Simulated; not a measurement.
# SnErPd2, r2SCAN: a self-consistent calculation at fixed positions

Program: an electronic-structure code (development build), plane waves with its own PAW datasets. The cell is strained, with displaced atoms. It was generated, and needn't be a real material.

## Input

Lengths are in Å, energies in eV and positions fractional. Keys for the starting density, mixing and convergence are left out.

```yaml
crystal:
  lattice:
    - [-0.033543, 3.228185, 3.237282]
    - [3.271858, -0.033194, 3.236934]
    - [3.243625, 3.199604, -0.004962]
  atoms:
    - { symbol: Sn, position: [0.509881, 0.536597, 0.487538] }
    - { symbol: Er, position: [0.013031, 0.021051, 0.007171] }
    - { symbol: Pd, position: [0.246593, 0.25651, 0.256927] }
    - { symbol: Pd, position: [0.71286, 0.788373, 0.752077] }
kpoints:
  mp_grid: { grid: [5, 5, 5], shift: [0.5, 0.0, 0.5] }
magnetization:
  spin_polarized: false
scf:
  occupations: { method: fermi_dirac, width: 0.1117 }
  lower_state_search: standard
hamiltonian:
  pseudopotentials: { kind: paw }
  xc: r2scan
basis:
  ecutwfc: 500
```

## Result

- Free energy: -32109.5781 eV per cell, -8027.3945 eV per atom (its zero depends on the PAW datasets)
- Energy extrapolated to zero smearing: -32109.3439 eV per cell
- Valence electrons: 72
- k-points at the start of the run: 63
- Spin: not polarised

Electrons near each atom are the smooth valence density's integral over a sphere (radii in Å: Sn 1.40, Er 1.40, Pd 1.40). The spheres may overlap, only waves up to 11 Å⁻¹ are summed, and the values aren't ionic charges.

| Atom | Electrons |
|---|---|
| Sn 1 | 12.48 |
| Er 2 | 20.26 |
| Pd 3 | 17.53 |
| Pd 4 | 17.55 |

Long-wave Fourier components of the smooth valence density, as the integral over the cell of the density times exp(-iG·r), in electrons:

| h k l | d, Å | Re | Im |
|---|---|---|---|
| 1 0 0 | 3.774 | 3.95 | -1.13 |
| 0 1 0 | 3.774 | 9.66 | -0.35 |
| 0 0 1 | 3.731 | 6.43 | -1.48 |
| 1 1 1 | 3.723 | 7.07 | -2.21 |
| 0 1 1 | 3.274 | -0.73 | 0.15 |
| 1 1 0 | 3.240 | -1.54 | -5.44 |
| 1 0 1 | 3.230 | -0.65 | -4.24 |
| 1 -1 0 | 2.321 | 35.2 | 6.36 |
| 1 0 -1 | 2.305 | 35.6 | 1.49 |
| 1 2 1 | 2.301 | 34.1 | -10.4 |
| 0 1 -1 | 2.289 | 35.2 | -4.87 |
| 2 1 1 | 2.286 | 34.5 | -4.07 |
| 1 1 2 | 2.278 | 34.9 | -5.56 |
| 1 -1 -1 | 1.981 | 7.59 | 1.33 |

This state isn't known to be the ground state. Spin polarisation was switched off, and a magnetic state may lie much lower.
